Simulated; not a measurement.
# Pd2Nb, PBE: a self-consistent calculation at fixed positions

Program: an electronic-structure code (development build), plane waves with its own PAW datasets. The cell is a known structure type with other elements put in, then strained and with its atoms displaced. It was generated, and needn't be a real material.

## Input

Lengths are in Å, energies in eV and positions fractional. Keys for the starting density, mixing and convergence are left out.

```yaml
crystal:
  lattice:
    - [0.064139, 0.038442, 3.802809]
    - [2.825299, -0.028426, 0.04901]
    - [1.339369, 4.200262, -1.834314]
  atoms:
    - { symbol: Pd, position: [0.330871, 0.637218, 0.688859] }
    - { symbol: Pd, position: [0.633588, 0.316649, 0.322214] }
    - { symbol: Nb, position: [0.984266, 0.978274, 0.990833] }
kpoints:
  mp_grid: { grid: [5, 7, 4], shift: [0.5, 0.0, 0.0] }
magnetization:
  spin_polarized: false
scf:
  occupations: { method: cold, width: 0.0356 }
  lower_state_search: "off"
hamiltonian:
  pseudopotentials: { kind: paw }
  xc: pbe
basis:
  ecutwfc: 420
```

## Result

- Free energy: -18499.0772 eV per cell, -6166.3591 eV per atom (its zero depends on the PAW datasets)
- Energy extrapolated to zero smearing: -18499.0770 eV per cell
- Valence electrons: 49
- k-points at the start of the run: 71
- Spin: not polarised

Electrons near each atom are the smooth valence density's integral over a sphere (radii in Å: Pd 1.40, Nb 1.40). The spheres may overlap, only waves up to 11 Å⁻¹ are summed, and the values aren't ionic charges.

| Atom | Electrons |
|---|---|
| Pd 1 | 17.58 |
| Pd 2 | 17.54 |
| Nb 3 | 11.48 |

Long-wave Fourier components of the smooth valence density, as its integral over the cell times exp(-iG·r), in electrons:

| h k l | d, Å | Re | Im |
|---|---|---|---|
| 0 0 1 | 4.232 | -2.50 | 0.93 |
| 1 0 0 | 3.494 | -7.13 | -0.90 |
| 1 0 -1 | 3.441 | -5.13 | -1.59 |
| 0 1 0 | 2.695 | -5.37 | -0.84 |
| 0 1 1 | 2.662 | -5.88 | -0.15 |
| 1 1 0 | 2.305 | 21.8 | 5.62 |
| 1 0 1 | 2.288 | 21.9 | 2.07 |
| 1 0 -2 | 2.243 | 21.5 | 3.02 |
| 1 -1 -1 | 2.230 | 21.5 | -0.39 |
| 0 0 2 | 2.116 | -6.61 | 1.25 |
| 1 1 -1 | 2.028 | -2.85 | -1.31 |
| 1 1 1 | 2.021 | -1.57 | -0.08 |
| 0 1 -1 | 2.017 | 18.2 | 2.94 |
| 1 -1 0 | 1.996 | -1.89 | 0.05 |

This state isn't known to be the ground state.
